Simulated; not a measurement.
# Sn3Er2Si2, r2SCAN: a self-consistent calculation at fixed positions

Program: an electronic-structure code (development build), plane waves with its own PAW datasets. The cell is a known structure type with other elements put in, at an estimated volume. It was generated, and needn't be a real material.

## Input

Lengths are in Å, energies in eV and positions fractional. Keys for the starting density, mixing and convergence are left out.

```yaml
crystal:
  lattice:
    - [0.0, 4.35999927, 0.0]
    - [5.47236333, -2.17999913, 0.0]
    - [1.31984387, 0.0, -7.00654047]
  atoms:
    - { symbol: Sn, position: [0.3052, 0.6104, 0.8659], spin: 0.0 }
    - { symbol: Sn, position: [0.6948, 0.3896, 0.1341], spin: 0.0 }
    - { symbol: Er, position: [0.61937, 0.23874, 0.67742], spin: 3.0 }
    - { symbol: Er, position: [0.38063, 0.76126, 0.32258], spin: -3.0 }
    - { symbol: Si, position: [0.0936, 0.1872, 0.3617], spin: 0.0 }
    - { symbol: Si, position: [0.9064, 0.8128, 0.6383], spin: 0.0 }
    - { symbol: Sn, position: [0.0, 0.0, 0.0], spin: 0.0 }
kpoints:
  mp_grid: { grid: [5, 4, 3], shift: [0.0, 0.0, 0.5] }
magnetization:
  spin_polarized: true
scf:
  occupations: { method: fermi_dirac, width: 0.049 }
hamiltonian:
  pseudopotentials: { kind: paw }
  xc: r2scan
basis:
  ecutwfc: 500
```

## Result

- Free energy: -43595.2799 eV per cell, -6227.8971 eV per atom (its zero depends on the PAW datasets)
- Energy extrapolated to zero smearing: -43595.2530 eV per cell
- Valence electrons: 94
- k-points at the start of the run: 31
- Spin: collinear
- Total spin moment of the cell: about 0.0 μB

Electrons near each atom are the smooth valence density's integral over a sphere (radii in Å: Sn 1.40, Er 1.40, Si 1.40). The spheres may overlap, only waves up to 11 Å⁻¹ are summed, and the values aren't ionic charges. The spin moments are the program's own, from other spheres that don't overlap.

| Atom | Electrons | Spin moment, μB |
|---|---|---|
| Sn 1 | 12.29 | 0.00 |
| Sn 2 | 12.29 | 0.00 |
| Er 3 | 19.77 | 2.79 |
| Er 4 | 19.77 | -2.79 |
| Si 5 | 3.23 | 0.01 |
| Si 6 | 3.23 | -0.01 |
| Sn 7 | 12.27 | 0.00 |

Long-wave Fourier components of the smooth valence density, as its integral over the cell times exp(-iG·r), in electrons:

| h k l | d, Å | Re | Im |
|---|---|---|---|
| 0 0 1 | 7.006 | 7.27 | 0.00 |
| 0 1 0 | 5.378 | -1.45 | 0.00 |
| 0 1 1 | 4.708 | 15.8 | 0.00 |
| 1 0 0 | 4.041 | -18.1 | 0.00 |
| 1 -1 0 | 4.041 | -18.1 | 0.00 |
| 0 1 -1 | 3.929 | -19.9 | 0.00 |
| 1 0 1 | 3.611 | 5.86 | 0.00 |
| 1 -1 -1 | 3.611 | 5.85 | 0.00 |
| 0 0 2 | 3.503 | -12.6 | 0.00 |
| 1 0 -1 | 3.400 | 20.8 | 0.00 |
| 1 -1 1 | 3.400 | 20.8 | 0.00 |
| 0 1 2 | 3.221 | -23.5 | 0.00 |
| 1 1 0 | 2.769 | 37.3 | 0.00 |
| 1 -2 0 | 2.769 | 37.4 | 0.00 |

This state isn't known to be the ground state. An open f shell has many self-consistent states, and a run often ends in a higher one.
